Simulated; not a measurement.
# Ga4TiV2, r2SCAN with spin-orbit coupling: a self-consistent calculation at fixed positions

Program: an electronic-structure code (development build), plane waves with its own PAW datasets. The cell is a known structure type with other elements put in, then strained and with its atoms displaced. It was generated, and needn't be a real material.

## Input

Lengths are in Å, energies in eV and positions fractional. Keys for the starting density, mixing and convergence are left out.

```yaml
crystal:
  lattice:
    - [0.020163, -0.010637, 5.014126]
    - [3.202115, -3.143771, 2.526427]
    - [3.190909, 3.152727, -2.501074]
  atoms:
    - { symbol: Ga, position: [0.291387, 0.974085, 0.583729] }
    - { symbol: Ga, position: [0.274082, 0.406698, 0.994958] }
    - { symbol: Ga, position: [0.724487, 0.986765, 0.425836] }
    - { symbol: Ga, position: [0.675197, 0.608381, 0.016686] }
    - { symbol: Ti, position: [0.022358, 0.011118, 0.023131] }
    - { symbol: V, position: [0.748682, 0.485282, 0.511494] }
    - { symbol: V, position: [0.271707, 0.47399, 0.485677] }
kpoints:
  mp_grid: { grid: [5, 4, 4], shift: [0.0, 0.5, 0.5] }
magnetization:
  noncollinear: true
  spin_orbit: true
scf:
  occupations: { method: fermi_dirac, width: 0.1105 }
hamiltonian:
  pseudopotentials: { kind: paw_fr }
  xc: r2scan
basis:
  ecutwfc: 500
```

## Result

- Free energy: -23489.3503 eV per cell, -3355.6215 eV per atom (its zero depends on the PAW datasets)
- Energy extrapolated to zero smearing: -23489.2863 eV per cell
- Valence electrons: 90
- k-points at the start of the run: 40
- Spin: spinor wavefunctions, with every site's spin moment under 0.01 μB

Electrons near each atom are the smooth valence density's integral over a sphere (radii in Å: Ga 1.40, Ti 1.40, V 1.40). The spheres may overlap, only waves up to 11 Å⁻¹ are summed, and the values aren't ionic charges.

| Atom | Electrons |
|---|---|
| Ga 1 | 12.53 |
| Ga 2 | 12.42 |
| Ga 3 | 12.50 |
| Ga 4 | 12.46 |
| Ti 5 | 10.77 |
| V 6 | 12.60 |
| V 7 | 12.59 |

Long-wave Fourier components of the smooth valence density, as its integral over the cell times exp(-iG·r), in electrons:

| h k l | d, Å | Re | Im |
|---|---|---|---|
| 0 0 1 | 4.489 | -9.17 | -1.78 |
| 0 1 0 | 4.476 | -7.48 | 0.13 |
| 1 1 0 | 3.961 | -0.68 | -2.82 |
| 1 0 -1 | 3.930 | -1.52 | -1.55 |
| 1 1 -1 | 3.928 | -5.34 | -2.17 |
| 1 0 0 | 3.912 | -3.31 | -1.93 |
| 0 1 1 | 3.196 | -6.56 | 0.39 |
| 0 1 -1 | 3.143 | -7.01 | 0.34 |
| 2 1 -1 | 2.507 | 23.9 | 4.70 |
| 1 1 1 | 2.485 | 10.1 | -2.15 |
| 1 2 0 | 2.485 | 17.0 | -1.29 |
| 1 0 -2 | 2.474 | 7.24 | -0.30 |
| 1 -1 -1 | 2.466 | 12.8 | 4.88 |
| 1 2 -1 | 2.464 | 14.0 | -0.65 |

This state isn't known to be the ground state.
